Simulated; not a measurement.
# WGe2, revPBE: a self-consistent calculation at fixed positions

Program: an electronic-structure code (development build), plane waves with its own PAW datasets. The cell matches entry 1539031 of the Crystallography Open Database, at 1.020 times its volume per atom.

## Input

Lengths are in Å, energies in eV and positions fractional. Keys for the starting density, mixing and convergence are left out.

```yaml
crystal:
  lattice:
    - [-1.67073823, 1.67073823, 4.4888509]
    - [1.67073823, -1.67073823, 4.4888509]
    - [1.67073823, 1.67073823, -4.4888509]
  atoms:
    - { symbol: W, position: [0.0, 0.0, 0.0] }
    - { symbol: Ge, position: [0.333, 0.333, 0.0] }
    - { symbol: Ge, position: [0.667, 0.667, 0.0] }
kpoints:
  mp_grid: { grid: [6, 6, 7], shift: [0.0, 0.0, 0.5] }
magnetization:
  spin_polarized: false
scf:
  occupations: { method: fermi_dirac }
  lower_state_search: "off"
hamiltonian:
  pseudopotentials: { kind: paw }
  xc: revpbe
basis:
  ecutwfc: 420
```

## Result

- Free energy: -18991.4289 eV per cell, -6330.4763 eV per atom (its zero depends on the PAW datasets)
- Energy extrapolated to zero smearing: -18991.4081 eV per cell
- Valence electrons: 42
- k-points at the start of the run: 76
- Spin: not polarised

Electrons near each atom are the smooth valence density's integral over a sphere (radii in Å: W 1.40, Ge 1.40). The spheres may overlap, only waves up to 11 Å⁻¹ are summed, and the values aren't ionic charges.

| Atom | Electrons |
|---|---|
| W 1 | 12.23 |
| Ge 2 | 13.01 |
| Ge 3 | 13.01 |

Long-wave Fourier components of the smooth valence density, as its integral over the cell times exp(-iG·r), in electrons:

| h k l | d, Å | Re | Im |
|---|---|---|---|
| 1 1 -1 | 4.489 | -1.35 | 0.00 |
| 1 0 -1 | 3.132 | -2.19 | 0.00 |
| 0 1 0 | 3.132 | -2.19 | 0.00 |
| 0 1 -1 | 3.132 | -2.19 | 0.00 |
| 1 0 0 | 3.132 | -2.19 | 0.00 |
| 0 0 1 | 2.363 | 21.7 | 0.00 |
| 1 -1 0 | 2.363 | 21.7 | 0.00 |
| 2 2 -2 | 2.244 | -3.12 | 0.00 |
| 1 2 -2 | 2.229 | 20.6 | 0.00 |
| 1 2 -1 | 2.229 | 20.5 | 0.00 |
| 2 1 -2 | 2.229 | 20.6 | 0.00 |
| 2 1 -1 | 2.229 | 20.5 | 0.00 |
| 0 2 -1 | 2.091 | -3.39 | 0.00 |
| 1 1 0 | 2.091 | -3.39 | 0.00 |

This state isn't known to be the ground state.
